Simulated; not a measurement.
# Ni12C4, a composed functional: a self-consistent calculation at fixed positions

Program: an electronic-structure code (development build), plane waves with its own PAW datasets. The cell is a known structure type with other elements put in, at an estimated volume. It was generated, and needn't be a real material.

## Input

Lengths are in Å, energies in eV and positions fractional. Keys for the starting density, mixing and convergence are left out.

```yaml
crystal:
  lattice:
    - [5.056928, 0.0, 0.0]
    - [0.0, 6.730127, 0.0]
    - [0.0, 0.0, 4.498074]
  atoms:
    - { symbol: Ni, position: [0.18619, 0.05928, 0.33281] }
    - { symbol: Ni, position: [0.31381, 0.94072, 0.83281] }
    - { symbol: Ni, position: [0.68619, 0.44072, 0.16719] }
    - { symbol: Ni, position: [0.81381, 0.55928, 0.66719] }
    - { symbol: Ni, position: [0.81381, 0.94072, 0.66719] }
    - { symbol: Ni, position: [0.68619, 0.05928, 0.16719] }
    - { symbol: Ni, position: [0.31381, 0.55928, 0.83281] }
    - { symbol: Ni, position: [0.18619, 0.44072, 0.33281] }
    - { symbol: Ni, position: [0.03523, 0.25, 0.8357] }
    - { symbol: Ni, position: [0.46477, 0.75, 0.3357] }
    - { symbol: Ni, position: [0.53523, 0.25, 0.6643] }
    - { symbol: Ni, position: [0.96477, 0.75, 0.1643] }
    - { symbol: C, position: [0.90162, 0.25, 0.44823] }
    - { symbol: C, position: [0.59838, 0.75, 0.94823] }
    - { symbol: C, position: [0.40162, 0.25, 0.05177] }
    - { symbol: C, position: [0.09838, 0.75, 0.55177] }
kpoints:
  mp_grid: { grid: [4, 3, 4], shift: [0.0, 0.0, 0.0] }
magnetization:
  spin_polarized: false
scf:
  occupations: { method: fermi_dirac }
  lower_state_search: "off"
hamiltonian:
  pseudopotentials: { kind: paw }
  xc: { exchange: { rpw86: 0.39, b88: 0.61 }, correlation: pbe }
total_charge: 1
basis:
  ecutwfc: 420
```

## Result

- Free energy: -71290.1466 eV per cell, -4455.6342 eV per atom (its zero depends on the PAW datasets)
- Energy extrapolated to zero smearing: -71289.9409 eV per cell
- Valence electrons: 231
- k-points at the start of the run: 18
- Spin: not polarised

Electrons near each atom are the smooth valence density's integral over a sphere (radii in Å: Ni 1.38, C 1.06). The spheres may overlap, only waves up to 11 Å⁻¹ are summed, and the values aren't ionic charges.

| Atom | Electrons |
|---|---|
| Ni 1 | 18.08 |
| Ni 2 | 18.08 |
| Ni 3 | 18.08 |
| Ni 4 | 18.08 |
| Ni 5 | 18.08 |
| Ni 6 | 18.08 |
| Ni 7 | 18.08 |
| Ni 8 | 18.08 |
| Ni 9 | 18.16 |
| Ni 10 | 18.16 |
| Ni 11 | 18.16 |
| Ni 12 | 18.16 |
| C 13 | 3.82 |
| C 14 | 3.82 |
| C 15 | 3.82 |
| C 16 | 3.82 |

Long-wave Fourier components of the smooth valence density, as its integral over the cell times exp(-iG·r), in electrons:

| h k l | d, Å | Re | Im |
|---|---|---|---|
| 0 1 1 | 3.740 | 10.0 | 0.00 |
| 0 1 -1 | 3.740 | -10.0 | 0.00 |
| 0 2 0 | 3.365 | 16.8 | 0.00 |
| 1 0 1 | 3.361 | -1.41 | 0.00 |
| 1 0 -1 | 3.361 | -1.41 | 0.00 |
| 1 1 1 | 3.007 | 7.09 | 0.00 |
| 1 1 -1 | 3.007 | 7.09 | 0.00 |
| 1 -1 1 | 3.007 | -7.09 | 0.00 |
| 1 -1 -1 | 3.007 | -7.09 | 0.00 |
| 2 0 0 | 2.529 | -21.6 | 0.00 |
| 1 2 1 | 2.378 | -32.1 | 0.00 |
| 1 2 -1 | 2.378 | -32.1 | 0.00 |
| 1 -2 1 | 2.378 | -32.1 | 0.00 |
| 1 -2 -1 | 2.378 | -32.1 | 0.00 |

This state isn't known to be the ground state.
